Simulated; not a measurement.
# Li4H4Rh, PBE: a self-consistent calculation at fixed positions

Program: an electronic-structure code (development build), plane waves with its own PAW datasets. The cell is strained, with displaced atoms. It was generated, and needn't be a real material.

## Input

Lengths are in Å, energies in eV and positions fractional. Keys for the starting density, mixing and convergence are left out.

```yaml
crystal:
  lattice:
    - [0.053295, 0.078133, 4.136755]
    - [3.118565, -3.041691, 2.04924]
    - [3.053224, 3.029645, -1.967114]
  atoms:
    - { symbol: Li, position: [0.199073, 0.240609, 0.637782] }
    - { symbol: Li, position: [0.33915, 0.441067, 0.232788] }
    - { symbol: Li, position: [0.806663, 0.850085, 0.423969] }
    - { symbol: Li, position: [0.520463, 0.645383, 0.796819] }
    - { symbol: H, position: [0.268937, 0.74876, 0.410856] }
    - { symbol: H, position: [0.035768, 0.6534, 0.795549] }
    - { symbol: H, position: [0.723613, 0.22697, 0.598056] }
    - { symbol: H, position: [0.896763, 0.302897, 0.175526] }
    - { symbol: Rh, position: [0.09534, 0.98037, 0.054979] }
kpoints:
  mp_grid: { grid: [5, 4, 4], shift: [0.0, 0.0, 0.0] }
magnetization:
  spin_polarized: false
scf:
  occupations: { method: gaussian, width: 0.1142 }
  lower_state_search: "off"
hamiltonian:
  pseudopotentials: { kind: paw }
  xc: pbe
basis:
  ecutwfc: 420
```

## Result

- Free energy: -7286.9962 eV per cell, -809.6662 eV per atom (its zero depends on the PAW datasets)
- Energy extrapolated to zero smearing: -7286.9898 eV per cell
- Valence electrons: 33
- k-points at the start of the run: 42
- Spin: not polarised

Electrons near each atom are the smooth valence density's integral over a sphere (radii in Å: Li 1.40, H 0.66, Rh 1.40). The spheres may overlap, only waves up to 11 Å⁻¹ are summed, and the values aren't ionic charges.

| Atom | Electrons |
|---|---|
| Li 1 | 2.86 |
| Li 2 | 3.23 |
| Li 3 | 3.09 |
| Li 4 | 3.05 |
| H 5 | 0.70 |
| H 6 | 0.67 |
| H 7 | 0.63 |
| H 8 | 0.74 |
| Rh 9 | 16.41 |

Long-wave Fourier components of the smooth valence density, as its integral over the cell times exp(-iG·r), in electrons:

| h k l | d, Å | Re | Im |
|---|---|---|---|
| 0 1 0 | 4.365 | 10.9 | 2.12 |
| 0 0 1 | 4.344 | 9.38 | -3.96 |
| 1 0 0 | 3.493 | 9.28 | -8.00 |
| 1 1 0 | 3.477 | 10.5 | -4.13 |
| 1 0 -1 | 3.393 | 10.2 | -2.81 |
| 1 1 -1 | 3.370 | 9.41 | -2.32 |
| 0 1 1 | 3.085 | 8.46 | -2.29 |
| 0 1 -1 | 3.073 | 8.25 | 4.96 |
| 1 0 1 | 2.337 | 3.97 | -7.42 |
| 1 1 1 | 2.335 | 9.60 | -7.83 |
| 1 -1 0 | 2.317 | 9.68 | -2.40 |
| 1 2 0 | 2.303 | 5.59 | -1.71 |
| 1 -1 -1 | 2.290 | 5.69 | -3.40 |
| 1 2 -1 | 2.269 | 12.5 | -1.81 |

This state isn't known to be the ground state.
